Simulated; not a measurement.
# MgN2Sn2, a composed functional: a self-consistent calculation at fixed positions

Program: an electronic-structure code (development build), plane waves with its own PAW datasets. The cell is a known structure type with other elements put in, then strained and with its atoms displaced. It was generated, and needn't be a real material.

## Input

Lengths are in Å, energies in eV and positions fractional. Keys for the starting density, mixing and convergence are left out.

```yaml
crystal:
  lattice:
    - [1.83522, 3.142016, -0.041158]
    - [-1.715202, 3.072724, -0.022678]
    - [-0.031816, -0.063453, 6.169341]
  atoms:
    - { symbol: Mg, position: [0.994574, 0.995676, 0.995204] }
    - { symbol: "N", position: [0.35907, 0.322578, 0.271946] }
    - { symbol: "N", position: [0.67003, 0.659512, 0.720152] }
    - { symbol: Sn, position: [0.33204, 0.336015, 0.620762] }
    - { symbol: Sn, position: [0.676524, 0.667671, 0.375575] }
kpoints:
  mp_grid: { grid: [4, 4, 2], shift: [0, 0, 0] }
magnetization:
  spin_polarized: false
scf:
  occupations: { method: methfessel_paxton, width: 0.0138 }
hamiltonian:
  pseudopotentials: { kind: paw }
  xc: { preset: r2scan0, exx: 0.218 }
basis:
  ecutwfc: 500
```

## Result

The hybrid ran on the mesh above. Its free energy and density were then corrected to a 6×6×3 mesh, by adding the change that an r2SCAN run showed between the two meshes.

- Free energy: -14763.8196 eV per cell, -2952.7639 eV per atom (its zero depends on the PAW datasets)
- Valence electrons: 48
- k-points at the start of the run: 20
- Spin: not polarised

Electrons near each atom are the smooth valence density's integral over a sphere (radii in Å: Mg 1.40, N 1.02, Sn 1.40). The spheres may overlap, only waves up to 11 Å⁻¹ are summed, and the values aren't ionic charges.

| Atom | Electrons |
|---|---|
| Mg 1 | 8.80 |
| N 2 | 4.96 |
| N 3 | 4.97 |
| Sn 4 | 12.97 |
| Sn 5 | 12.98 |

Long-wave Fourier components of the smooth valence density, as its integral over the cell times exp(-iG·r), in electrons:

| h k l | d, Å | Re | Im |
|---|---|---|---|
| 0 0 1 | 6.168 | -9.78 | 0.03 |
| 1 0 0 | 3.134 | -4.65 | 0.81 |
| 1 1 0 | 3.105 | -4.83 | 0.90 |
| 0 0 2 | 3.084 | 1.08 | 0.12 |
| 0 1 0 | 3.031 | -4.63 | 0.09 |
| 1 0 -1 | 2.815 | 8.32 | -0.47 |
| 1 1 -1 | 2.796 | 16.4 | -0.21 |
| 1 0 1 | 2.773 | 16.5 | 0.53 |
| 1 1 1 | 2.751 | 9.58 | 0.65 |
| 0 1 -1 | 2.722 | 9.08 | 0.23 |
| 0 1 1 | 2.719 | 16.0 | -0.03 |
| 1 0 -2 | 2.219 | 17.8 | -0.88 |
| 1 1 -2 | 2.211 | -0.71 | 0.35 |
| 1 0 2 | 2.178 | -0.61 | 0.44 |

This state isn't known to be the ground state.
